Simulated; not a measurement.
# Ce2H2Ge2V2, PBE +U: a self-consistent calculation at fixed positions

Program: an electronic-structure code (development build), plane waves with its own PAW datasets. The cell is a known structure type with other elements put in, at an estimated volume. It was generated, and needn't be a real material.

## Input

Lengths are in Å, energies in eV and positions fractional. Keys for the starting density, mixing and convergence are left out.

```yaml
crystal:
  lattice:
    - [4.13182868, 0.0, 0.0]
    - [0.0, 4.13182868, 0.0]
    - [0.0, 0.0, 7.9108161]
  atoms:
    - { symbol: Ce, position: [0.25, 0.25, 0.6709], spin: 1.0 }
    - { symbol: Ce, position: [0.75, 0.75, 0.3291], spin: 1.0 }
    - { symbol: H, position: [0.25, 0.75, 0.5], spin: 0.0 }
    - { symbol: H, position: [0.75, 0.25, 0.5], spin: 0.0 }
    - { symbol: Ge, position: [0.25, 0.25, 0.1643], spin: 0.0 }
    - { symbol: Ge, position: [0.75, 0.75, 0.8357], spin: 0.0 }
    - { symbol: V, position: [0.75, 0.25, 0.0], spin: 2.0 }
    - { symbol: V, position: [0.25, 0.75, 0.0], spin: 2.0 }
kpoints:
  mp_grid: { grid: [4, 4, 3], shift: [0.5, 0.5, 0.5] }
magnetization:
  spin_polarized: true
scf:
  occupations: { method: fermi_dirac }
hamiltonian:
  pseudopotentials: { kind: paw }
  xc: pbe
  hubbard:
    projectors: all-electron-ortho-atomic
    sites:
      - { species: Ce, l: f, u_eff: 2.08 }
      - { species: V, l: d, u_eff: 4.38 }
basis:
  ecutwfc: 420
```

## Result

- Free energy: -27592.7468 eV per cell, -3449.0934 eV per atom (its zero depends on the PAW datasets)
- Energy extrapolated to zero smearing: -27592.7247 eV per cell
- Valence electrons: 80
- k-points at the start of the run: 24 (the crystal's symmetry wasn't imposed)
- Spin: collinear
- Total spin moment of the cell: about 8.0 μB

Electrons near each atom are the smooth valence density's integral over a sphere (radii in Å: Ce 1.40, H 0.66, Ge 1.40, V 1.40). The spheres may overlap, only waves up to 11 Å⁻¹ are summed, and the values aren't ionic charges. The spin moments are the program's own, from other spheres that don't overlap.

| Atom | Electrons | Spin moment, μB |
|---|---|---|
| Ce 1 | 9.32 | 0.95 |
| Ce 2 | 9.32 | 0.95 |
| H 3 | 0.65 | 0.00 |
| H 4 | 0.65 | 0.00 |
| Ge 5 | 13.41 | -0.12 |
| Ge 6 | 13.41 | -0.12 |
| V 7 | 12.42 | 2.39 |
| V 8 | 12.44 | 2.46 |

Long-wave Fourier components of the smooth valence density, as its integral over the cell times exp(-iG·r), in electrons:

| h k l | d, Å | Re | Im |
|---|---|---|---|
| 0 0 1 | 7.911 | 26.0 | 0.00 |
| 0 1 0 | 4.132 | 0.00 | 0.02 |
| 1 0 0 | 4.132 | 0.00 | -0.02 |
| 0 0 2 | 3.955 | 3.56 | 0.00 |
| 0 1 1 | 3.662 | -7.87 | 0.03 |
| 0 1 -1 | 3.662 | 7.87 | 0.03 |
| 1 0 1 | 3.662 | -7.87 | -0.03 |
| 1 0 -1 | 3.662 | 7.87 | -0.03 |
| 1 1 0 | 2.922 | -9.94 | 0.00 |
| 1 -1 0 | 2.922 | 9.98 | 0.00 |
| 0 1 2 | 2.857 | -23.7 | 0.00 |
| 0 1 -2 | 2.857 | 23.7 | 0.00 |
| 1 0 2 | 2.857 | -23.7 | 0.00 |
| 1 0 -2 | 2.857 | 23.7 | 0.00 |

This state isn't known to be the ground state. An open f shell has many self-consistent states, and a run often ends in a higher one.
